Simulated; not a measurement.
# YPd2Sn, PBE: a self-consistent calculation at fixed positions

Program: an electronic-structure code (development build), plane waves with its own PAW datasets. The cell matches entry 1523933 of the Crystallography Open Database, at 0.975 times its volume per atom.

## Input

Lengths are in Å, energies in eV and positions fractional. Keys for the starting density, mixing and convergence are left out.

```yaml
crystal:
  lattice:
    - [0.0, 3.330867, 3.330867]
    - [3.330867, 0.0, 3.330867]
    - [3.330867, 3.330867, 0.0]
  atoms:
    - { symbol: "Y", position: [0.5, 0.5, 0.5] }
    - { symbol: Pd, position: [0.25, 0.25, 0.25] }
    - { symbol: Pd, position: [0.75, 0.75, 0.75] }
    - { symbol: Sn, position: [0.0, 0.0, 0.0] }
kpoints:
  mp_grid: { grid: [5, 5, 5], shift: [0.0, 0.0, 0.0] }
magnetization:
  spin_polarized: false
scf:
  occupations: { method: fermi_dirac }
  lower_state_search: "off"
hamiltonian:
  pseudopotentials: { kind: paw }
  xc: pbe
basis:
  ecutwfc: 420
```

## Result

- Free energy: -23821.9529 eV per cell, -5955.4882 eV per atom (its zero depends on the PAW datasets)
- Energy extrapolated to zero smearing: -23821.9166 eV per cell
- Valence electrons: 61
- k-points at the start of the run: 10
- Spin: not polarised

Electrons near each atom are the smooth valence density's integral over a sphere (radii in Å: Y 1.40, Pd 1.40, Sn 1.40). The spheres may overlap, only waves up to 11 Å⁻¹ are summed, and the values aren't ionic charges.

| Atom | Electrons |
|---|---|
| Y 1 | 9.04 |
| Pd 2 | 17.39 |
| Pd 3 | 17.39 |
| Sn 4 | 12.36 |

Long-wave Fourier components of the smooth valence density, as its integral over the cell times exp(-iG·r), in electrons:

| h k l | d, Å | Re | Im |
|---|---|---|---|
| 0 0 1 | 3.846 | 3.07 | 0.00 |
| 0 1 0 | 3.846 | 3.07 | 0.00 |
| 1 0 0 | 3.846 | 3.07 | 0.00 |
| 1 1 1 | 3.846 | 3.07 | 0.00 |
| 0 1 1 | 3.331 | -10.5 | 0.00 |
| 1 0 1 | 3.331 | -10.5 | 0.00 |
| 1 1 0 | 3.331 | -10.5 | 0.00 |
| 0 1 -1 | 2.355 | 28.5 | 0.00 |
| 1 0 -1 | 2.355 | 28.5 | 0.00 |
| 1 1 2 | 2.355 | 28.5 | 0.00 |
| 1 2 1 | 2.355 | 28.5 | 0.00 |
| 1 -1 0 | 2.355 | 28.5 | 0.00 |
| 2 1 1 | 2.355 | 28.5 | 0.00 |
| 0 1 2 | 2.009 | 2.38 | 0.00 |

This state isn't known to be the ground state.
